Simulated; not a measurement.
# GaP2, a composed functional: a self-consistent calculation at fixed positions

Program: an electronic-structure code (development build), plane waves with its own PAW datasets. The cell is a known structure type with other elements put in, at an estimated volume. It was generated, and needn't be a real material.

## Input

Lengths are in Å, energies in eV and positions fractional. Keys for the starting density, mixing and convergence are left out.

```yaml
crystal:
  lattice:
    - [0.0, 2.968386, 2.968386]
    - [2.968386, 0.0, 2.968386]
    - [2.968386, 2.968386, 0.0]
  atoms:
    - { symbol: Ga, position: [0.0, 0.0, 0.0] }
    - { symbol: P, position: [0.25, 0.25, 0.25] }
    - { symbol: P, position: [0.75, 0.75, 0.75] }
kpoints:
  mp_grid: { grid: [5, 5, 5], shift: [0.0, 0.0, 0.0] }
magnetization:
  spin_polarized: false
scf:
  occupations: { method: gaussian, width: 0.0904 }
  lower_state_search: "off"
hamiltonian:
  pseudopotentials: { kind: paw }
  xc: { exchange: r2scan, correlation: pbesol }
basis:
  ecutwfc: 500
```

## Result

- Free energy: -5316.8343 eV per cell, -1772.2781 eV per atom (its zero depends on the PAW datasets)
- Energy extrapolated to zero smearing: -5316.8310 eV per cell
- Valence electrons: 23
- k-points at the start of the run: 10
- Spin: not polarised

Electrons near each atom are the smooth valence density's integral over a sphere (radii in Å: Ga 1.40, P 1.39). The spheres may overlap, only waves up to 11 Å⁻¹ are summed, and the values aren't ionic charges.

| Atom | Electrons |
|---|---|
| Ga 1 | 12.30 |
| P 2 | 4.43 |
| P 3 | 4.43 |

Long-wave Fourier components of the smooth valence density, as its integral over the cell times exp(-iG·r), in electrons:

| h k l | d, Å | Re | Im |
|---|---|---|---|
| 0 0 1 | 3.428 | 9.71 | 0.00 |
| 0 1 0 | 3.428 | 9.71 | 0.00 |
| 1 0 0 | 3.428 | 9.71 | 0.00 |
| 1 1 1 | 3.428 | 9.71 | 0.00 |
| 0 1 1 | 2.968 | 5.57 | 0.00 |
| 1 0 1 | 2.968 | 5.57 | 0.00 |
| 1 1 0 | 2.968 | 5.57 | 0.00 |
| 0 1 -1 | 2.099 | 8.07 | 0.00 |
| 1 0 -1 | 2.099 | 8.07 | 0.00 |
| 1 1 2 | 2.099 | 8.07 | 0.00 |
| 1 2 1 | 2.099 | 8.07 | 0.00 |
| 1 -1 0 | 2.099 | 8.07 | 0.00 |
| 2 1 1 | 2.099 | 8.07 | 0.00 |
| 0 1 2 | 1.790 | 6.25 | 0.00 |

This state isn't known to be the ground state.
